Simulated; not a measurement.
# I2Zn2O8H2Br, a composed functional: a self-consistent calculation at fixed positions

Program: an electronic-structure code (development build), plane waves with its own PAW datasets. The cell is a crystal's, with a point defect. It was generated, and needn't be a real material.

## Input

Lengths are in Å, energies in eV and positions fractional. Keys for the starting density, mixing and convergence are left out.

```yaml
crystal:
  lattice:
    - [4.897148, 0.044218, 0.134016]
    - [2.395441, -6.050645, 0.088046]
    - [-0.179217, 0.023721, -6.863948]
  atoms:
    - { symbol: I, position: [0.77449, 0.389073, 0.649321] }
    - { symbol: I, position: [0.154123, 0.617637, 0.145425] }
    - { symbol: Zn, position: [0.456667, 0.003839, 0.893464] }
    - { symbol: Zn, position: [0.465085, 0.997363, 0.395572] }
    - { symbol: O, position: [0.703703, 0.112099, 0.640103] }
    - { symbol: O, position: [0.820662, 0.883733, 0.143672] }
    - { symbol: O, position: [0.038543, 0.312585, 0.426616] }
    - { symbol: O, position: [0.349792, 0.692744, 0.92556] }
    - { symbol: O, position: [0.57994, 0.312591, 0.428142] }
    - { symbol: O, position: [0.887761, 0.683715, 0.928484] }
    - { symbol: O, position: [0.207429, 0.170823, 0.149235] }
    - { symbol: O, position: [0.381548, 0.823539, 0.646347] }
    - { symbol: H, position: [0.036539, 0.331525, 0.141617] }
    - { symbol: H, position: [0.367202, 0.668668, 0.637256] }
    - { symbol: Br, position: [0.651028, 0.231058, 0.141838] }
kpoints:
  mp_grid: { grid: [4, 3, 3], shift: [0.0, 0.0, 0.5] }
magnetization:
  spin_polarized: false
scf:
  occupations: { method: fermi_dirac, width: 0.0153 }
  lower_state_search: "off"
hamiltonian:
  pseudopotentials: { kind: paw }
  xc:
    exchange: { pbe: { weight: 1.0, kappa: 1.101, mu: 0.197 } }
    correlation: pbe
total_charge: 1
basis:
  ecutwfc: 420
```

## Result

- Free energy: -28934.3042 eV per cell, -1928.9536 eV per atom (its zero depends on the PAW datasets)
- Energy extrapolated to zero smearing: -28934.2988 eV per cell
- Valence electrons: 114
- k-points at the start of the run: 19
- Spin: not polarised

Electrons near each atom are the smooth valence density's integral over a sphere (radii in Å: I 1.40, Zn 1.40, O 0.95, H 0.66, Br 1.40). The spheres may overlap, only waves up to 11 Å⁻¹ are summed, and the values aren't ionic charges.

| Atom | Electrons |
|---|---|
| I 1 | 15.36 |
| I 2 | 15.55 |
| Zn 3 | 10.93 |
| Zn 4 | 10.89 |
| O 5 | 5.54 |
| O 6 | 5.64 |
| O 7 | 5.53 |
| O 8 | 5.50 |
| O 9 | 5.64 |
| O 10 | 5.58 |
| O 11 | 5.67 |
| O 12 | 5.66 |
| H 13 | 0.84 |
| H 14 | 0.91 |
| Br 15 | 6.20 |

Long-wave Fourier components of the smooth valence density, as its integral over the cell times exp(-iG·r), in electrons:

| h k l | d, Å | Re | Im |
|---|---|---|---|
| 0 0 1 | 6.856 | 3.63 | -4.20 |
| 0 1 0 | 6.072 | 4.61 | -4.82 |
| 1 0 0 | 4.566 | -12.6 | 1.74 |
| 0 1 -1 | 4.563 | 1.85 | 23.3 |
| 0 1 1 | 4.529 | -1.41 | 21.7 |
| 1 1 0 | 4.509 | -7.54 | 0.41 |
| 1 0 -1 | 3.886 | 22.6 | -4.10 |
| 1 1 -1 | 3.861 | -26.8 | 8.29 |
| 1 0 1 | 3.720 | -6.50 | -23.0 |
| 1 1 1 | 3.680 | 12.2 | 25.1 |
| 0 0 2 | 3.428 | 4.37 | -11.6 |
| 1 -1 0 | 3.147 | -38.8 | -4.77 |
| 1 2 0 | 3.091 | -33.0 | -3.50 |
| 0 2 0 | 3.036 | -0.17 | -0.88 |

This state isn't known to be the ground state.
